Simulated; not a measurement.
# Br6Fe2, PBE: a self-consistent calculation at fixed positions

Program: an electronic-structure code (development build), plane waves with its own PAW datasets. The cell is a known structure type with other elements put in, then strained and with its atoms displaced. It was generated, and needn't be a real material.

## Input

Lengths are in Å, energies in eV and positions fractional. Keys for the starting density, mixing and convergence are left out.

```yaml
crystal:
  lattice:
    - [7.451183, -0.00724, -0.160348]
    - [-3.731862, 6.339562, -0.064828]
    - [-0.091534, -0.095579, 4.365467]
  atoms:
    - { symbol: Br, position: [0.397139, 0.311782, 0.247342] }
    - { symbol: Br, position: [0.08566, 0.385864, 0.779184] }
    - { symbol: Br, position: [0.710381, 0.080489, 0.202804] }
    - { symbol: Br, position: [0.602692, 0.69377, 0.752449] }
    - { symbol: Br, position: [0.896303, 0.575499, 0.228295] }
    - { symbol: Br, position: [0.288945, 0.878405, 0.775129] }
    - { symbol: Fe, position: [0.362393, 0.702967, 0.250755] }
    - { symbol: Fe, position: [0.691574, 0.363632, 0.773138] }
kpoints:
  mp_grid: { grid: [3, 3, 4], shift: [0.5, 0.0, 0.5] }
magnetization:
  spin_polarized: false
scf:
  occupations: { method: gaussian, width: 0.227 }
  lower_state_search: "off"
hamiltonian:
  pseudopotentials: { kind: paw }
  xc: pbe
basis:
  ecutwfc: 420
```

## Result

- Free energy: -25656.1932 eV per cell, -3207.0241 eV per atom (its zero depends on the PAW datasets)
- Energy extrapolated to zero smearing: -25655.9598 eV per cell
- Valence electrons: 74
- k-points at the start of the run: 18
- Spin: not polarised

Electrons near each atom are the smooth valence density's integral over a sphere (radii in Å: Br 1.40, Fe 1.40). The spheres may overlap, only waves up to 11 Å⁻¹ are summed, and the values aren't ionic charges.

| Atom | Electrons |
|---|---|
| Br 1 | 5.93 |
| Br 2 | 5.93 |
| Br 3 | 5.93 |
| Br 4 | 5.94 |
| Br 5 | 6.00 |
| Br 6 | 5.96 |
| Fe 7 | 14.94 |
| Fe 8 | 14.97 |

Long-wave Fourier components of the smooth valence density, as its integral over the cell times exp(-iG·r), in electrons:

| h k l | d, Å | Re | Im |
|---|---|---|---|
| 1 -1 0 | 6.428 | -17.9 | 1.00 |
| 1 0 0 | 6.409 | -17.1 | 3.02 |
| 0 1 0 | 6.331 | -18.1 | 2.99 |
| 0 0 1 | 4.359 | 5.54 | -0.03 |
| 2 -1 0 | 3.723 | 15.6 | -2.96 |
| 1 0 -1 | 3.708 | 14.1 | -1.76 |
| 1 -2 0 | 3.677 | 16.6 | 8.51 |
| 0 1 -1 | 3.668 | -14.7 | 2.52 |
| 1 1 0 | 3.667 | 16.4 | -10.2 |
| 1 -1 -1 | 3.631 | -17.4 | -1.58 |
| 1 -1 1 | 3.585 | 12.6 | -0.43 |
| 0 1 1 | 3.518 | 13.1 | -5.95 |
| 1 0 1 | 3.509 | -14.3 | 6.02 |
| 2 -2 0 | 3.214 | -11.9 | -0.58 |

This state isn't known to be the ground state.
